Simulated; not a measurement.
# Ca4OSb2, PBE: a self-consistent calculation at fixed positions

Program: an electronic-structure code (development build), plane waves with its own PAW datasets. The cell matches entry 7221475 of the Crystallography Open Database, at 1.015 times its volume per atom.

## Input

Lengths are in Å, energies in eV and positions fractional. Keys for the starting density, mixing and convergence are left out.

```yaml
crystal:
  lattice:
    - [0.0, 4.700233, 0.0]
    - [4.700233, 0.0, 0.0]
    - [2.350117, 2.350117, -8.21159]
  atoms:
    - { symbol: Ca, position: [0.5, 0.0, 0.0] }
    - { symbol: Ca, position: [0.0, 0.5, 0.0] }
    - { symbol: Ca, position: [0.3332, 0.3332, 0.3336] }
    - { symbol: Ca, position: [0.6668, 0.6668, 0.6664] }
    - { symbol: O, position: [0.5, 0.5, 0.0] }
    - { symbol: Sb, position: [0.1387, 0.1387, 0.7226] }
    - { symbol: Sb, position: [0.8613, 0.8613, 0.2774] }
kpoints:
  mp_grid: { grid: [4, 4, 3], shift: [0.5, 0.5, 0.5] }
magnetization:
  spin_polarized: false
scf:
  occupations: { method: cold, width: 0.03 }
  lower_state_search: "off"
hamiltonian:
  pseudopotentials: { kind: paw }
  xc: pbe
basis:
  ecutwfc: 420
```

## Result

- Free energy: -20812.8567 eV per cell, -2973.2652 eV per atom (its zero depends on the PAW datasets)
- Energy extrapolated to zero smearing: -20812.8567 eV per cell
- Valence electrons: 76
- k-points at the start of the run: 16
- Spin: not polarised

Electrons near each atom are the smooth valence density's integral over a sphere (radii in Å: Ca 1.40, O 0.95, Sb 1.40). The spheres may overlap, only waves up to 11 Å⁻¹ are summed, and the values aren't ionic charges.

| Atom | Electrons |
|---|---|
| Ca 1 | 8.57 |
| Ca 2 | 8.57 |
| Ca 3 | 8.36 |
| Ca 4 | 8.36 |
| O 5 | 5.63 |
| Sb 6 | 13.24 |
| Sb 7 | 13.24 |

Long-wave Fourier components of the smooth valence density, as its integral over the cell times exp(-iG·r), in electrons:

| h k l | d, Å | Re | Im |
|---|---|---|---|
| 0 0 1 | 8.212 | 10.1 | 0.00 |
| 0 1 0 | 4.519 | 2.40 | 0.00 |
| 1 0 0 | 4.519 | 2.40 | 0.00 |
| 0 1 1 | 4.519 | 2.40 | 0.00 |
| 1 0 1 | 4.519 | 2.40 | 0.00 |
| 0 0 2 | 4.106 | -8.66 | 0.00 |
| 0 1 2 | 3.566 | -9.98 | 0.00 |
| 0 1 -1 | 3.566 | -9.98 | 0.00 |
| 1 0 2 | 3.566 | -9.98 | 0.00 |
| 1 0 -1 | 3.566 | -9.98 | 0.00 |
| 1 1 1 | 3.324 | 24.1 | 0.00 |
| 1 -1 0 | 3.324 | 24.1 | 0.00 |
| 1 1 0 | 3.081 | -15.7 | 0.00 |
| 1 1 2 | 3.081 | -15.7 | 0.00 |

This state isn't known to be the ground state.
